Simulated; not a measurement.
# GaTe, a composed functional: a self-consistent calculation at fixed positions

Program: an electronic-structure code (development build), plane waves with its own PAW datasets. The cell is a known structure type with other elements put in, at an estimated volume. It was generated, and needn't be a real material.

## Input

Lengths are in Å, energies in eV and positions fractional. Keys for the starting density, mixing and convergence are left out.

```yaml
crystal:
  lattice:
    - [0.0, 2.999174, 2.999174]
    - [2.999174, 0.0, 2.999174]
    - [2.999174, 2.999174, 0.0]
  atoms:
    - { symbol: Ga, position: [0.0, 0.0, 0.0] }
    - { symbol: Te, position: [0.5, 0.5, 0.5] }
kpoints:
  mp_grid: { grid: [5, 5, 5], shift: [0.0, 0.0, 0.0] }
magnetization:
  spin_polarized: false
scf:
  occupations: { method: fermi_dirac }
  lower_state_search: "off"
hamiltonian:
  pseudopotentials: { kind: paw }
  xc: { exchange: { pbe: 0.38, b88: 0.62 }, correlation: pbe }
basis:
  ecutwfc: 420
```

## Result

- Free energy: -10782.5568 eV per cell, -5391.2784 eV per atom (its zero depends on the PAW datasets)
- Energy extrapolated to zero smearing: -10782.5344 eV per cell
- Valence electrons: 29
- k-points at the start of the run: 10
- Spin: not polarised

Electrons near each atom are the smooth valence density's integral over a sphere (radii in Å: Ga 1.40, Te 1.40). The spheres may overlap, only waves up to 11 Å⁻¹ are summed, and the values aren't ionic charges.

| Atom | Electrons |
|---|---|
| Ga 1 | 11.76 |
| Te 2 | 14.03 |

Long-wave Fourier components of the smooth valence density, as the integral over the cell of the density times exp(-iG·r), in electrons:

| h k l | d, Å | Re | Im |
|---|---|---|---|
| 0 0 1 | 3.463 | -0.81 | 0.00 |
| 0 1 0 | 3.463 | -0.81 | 0.00 |
| 1 0 0 | 3.463 | -0.81 | 0.00 |
| 1 1 1 | 3.463 | -0.81 | 0.00 |
| 0 1 1 | 2.999 | 18.4 | 0.00 |
| 1 0 1 | 2.999 | 18.4 | 0.00 |
| 1 1 0 | 2.999 | 18.4 | 0.00 |
| 0 1 -1 | 2.121 | 13.7 | 0.00 |
| 1 0 -1 | 2.121 | 13.7 | 0.00 |
| 1 1 2 | 2.121 | 13.7 | 0.00 |
| 1 -1 0 | 2.121 | 13.7 | 0.00 |
| 1 2 1 | 2.121 | 13.7 | 0.00 |
| 2 1 1 | 2.121 | 13.7 | 0.00 |
| 0 1 2 | 1.809 | 1.23 | 0.00 |

This state isn't known to be the ground state.
